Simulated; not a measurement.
# CsIO3, a composed functional: a self-consistent calculation at fixed positions

Program: an electronic-structure code (development build), plane waves with its own PAW datasets. The cell is disordered. It was generated, and needn't be a real material.

## Input

Lengths are in Å, energies in eV and positions fractional. Keys for the starting density, mixing and convergence are left out.

```yaml
crystal:
  lattice:
    - [4.351034, 0.168832, -0.266392]
    - [-0.225827, 4.977231, -0.043874]
    - [-0.082992, -0.192821, 5.342904]
  atoms:
    - { symbol: Cs, position: [0.453425, 0.600333, 0.264253] }
    - { symbol: I, position: [0.932014, 0.089943, 0.027815] }
    - { symbol: O, position: [0.728753, 0.067313, 0.601764] }
    - { symbol: O, position: [0.168664, 0.086227, 0.595426] }
    - { symbol: O, position: [0.921299, 0.647393, 0.770436] }
kpoints:
  mp_grid: { grid: [4, 4, 4], shift: [0.0, 0.0, 0.0] }
magnetization:
  spin_polarized: false
scf:
  occupations: { method: tetrahedron }
  lower_state_search: "off"
hamiltonian:
  pseudopotentials: { kind: paw }
  xc:
    exchange: { pbe: { weight: 1.0, kappa: 0.743, mu: 0.2231 } }
    correlation: lda
basis:
  ecutwfc: 420
```

## Result

- Free energy: -15027.1902 eV per cell, -3005.4380 eV per atom (its zero depends on the PAW datasets)
- Valence electrons: 44
- k-points at the start of the run: 36
- Spin: not polarised

Electrons near each atom are the smooth valence density's integral over a sphere (radii in Å: Cs 1.40, I 1.40, O 0.95). The spheres may overlap, only waves up to 11 Å⁻¹ are summed, and the values aren't ionic charges.

| Atom | Electrons |
|---|---|
| Cs 1 | 6.72 |
| I 2 | 14.84 |
| O 3 | 5.27 |
| O 4 | 5.25 |
| O 5 | 5.26 |

Long-wave Fourier components of the smooth valence density, as the integral over the cell of the density times exp(-iG·r), in electrons:

| h k l | d, Å | Re | Im |
|---|---|---|---|
| 0 0 1 | 5.325 | 4.97 | 3.40 |
| 0 1 0 | 4.978 | 13.0 | -4.48 |
| 1 0 0 | 4.349 | 13.1 | 6.80 |
| 0 1 -1 | 3.720 | 2.58 | -5.86 |
| 0 1 1 | 3.558 | 2.48 | 1.27 |
| 1 0 -1 | 3.506 | 12.6 | -2.41 |
| 1 -1 0 | 3.291 | 8.89 | 8.82 |
| 1 1 0 | 3.260 | 10.8 | -0.94 |
| 1 0 1 | 3.246 | 6.24 | 10.9 |
| 1 1 -1 | 2.896 | 10.8 | 6.76 |
| 1 -1 -1 | 2.837 | -3.05 | 8.48 |
| 1 -1 1 | 2.763 | 10.1 | 3.54 |
| 1 1 1 | 2.677 | 4.75 | -7.52 |
| 0 0 2 | 2.663 | 5.11 | -9.30 |

This state isn't known to be the ground state.
